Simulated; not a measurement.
# W2Rh6, PBE: a self-consistent calculation at fixed positions

Program: an electronic-structure code (development build), plane waves with its own PAW datasets. The cell is strained, with displaced atoms. It was generated, and needn't be a real material.

## Input

Lengths are in Å, energies in eV and positions fractional. Keys for the starting density, mixing and convergence are left out.

```yaml
crystal:
  lattice:
    - [5.642896, 0.08306, -0.065255]
    - [-2.749516, 4.762213, 0.042055]
    - [-0.052056, 0.008684, 4.476146]
  atoms:
    - { symbol: W, position: [0.315668, 0.636459, 0.25514] }
    - { symbol: W, position: [0.658546, 0.331172, 0.782854] }
    - { symbol: Rh, position: [0.850987, 0.68945, 0.241303] }
    - { symbol: Rh, position: [0.17584, 0.862692, 0.771273] }
    - { symbol: Rh, position: [0.36712, 0.19034, 0.243586] }
    - { symbol: Rh, position: [0.174472, 0.360754, 0.734128] }
    - { symbol: Rh, position: [0.819575, 0.182192, 0.296215] }
    - { symbol: Rh, position: [0.667233, 0.807909, 0.758327] }
kpoints:
  mp_grid: { grid: [4, 4, 4], shift: [0.0, 0.0, 0.0] }
magnetization:
  spin_polarized: false
scf:
  occupations: { method: fermi_dirac }
  lower_state_search: "off"
hamiltonian:
  pseudopotentials: { kind: paw }
  xc: pbe
basis:
  ecutwfc: 420
```

## Result

- Free energy: -59188.0919 eV per cell, -7398.5115 eV per atom (its zero depends on the PAW datasets)
- Energy extrapolated to zero smearing: -59187.9842 eV per cell
- Valence electrons: 130
- k-points at the start of the run: 36
- Spin: not polarised

Electrons near each atom are the smooth valence density's integral over a sphere (radii in Å: W 1.40, Rh 1.40). The spheres may overlap, only waves up to 11 Å⁻¹ are summed, and the values aren't ionic charges.

| Atom | Electrons |
|---|---|
| W 1 | 12.36 |
| W 2 | 12.42 |
| Rh 3 | 16.38 |
| Rh 4 | 16.36 |
| Rh 5 | 16.49 |
| Rh 6 | 16.47 |
| Rh 7 | 16.42 |
| Rh 8 | 16.39 |

Long-wave Fourier components of the smooth valence density, as the integral over the cell of the density times exp(-iG·r), in electrons:

| h k l | d, Å | Re | Im |
|---|---|---|---|
| 1 0 0 | 4.928 | 0.53 | -0.05 |
| 0 1 0 | 4.802 | -1.30 | -1.05 |
| 1 -1 0 | 4.801 | 3.93 | -2.80 |
| 0 0 1 | 4.475 | 0.34 | 0.20 |
| 1 0 -1 | 3.343 | -9.50 | -0.82 |
| 1 -1 -1 | 3.310 | 7.78 | -10.3 |
| 1 0 1 | 3.284 | 4.95 | -1.23 |
| 0 1 1 | 3.281 | -7.90 | 5.22 |
| 0 1 -1 | 3.267 | 7.68 | 3.02 |
| 1 -1 1 | 3.238 | -5.04 | -3.99 |
| 1 1 0 | 2.820 | -5.98 | 6.69 |
| 2 -1 0 | 2.820 | -5.90 | 1.84 |
| 1 -2 0 | 2.749 | -6.03 | -14.3 |
| 2 0 0 | 2.464 | -30.0 | 1.09 |

This state isn't known to be the ground state.
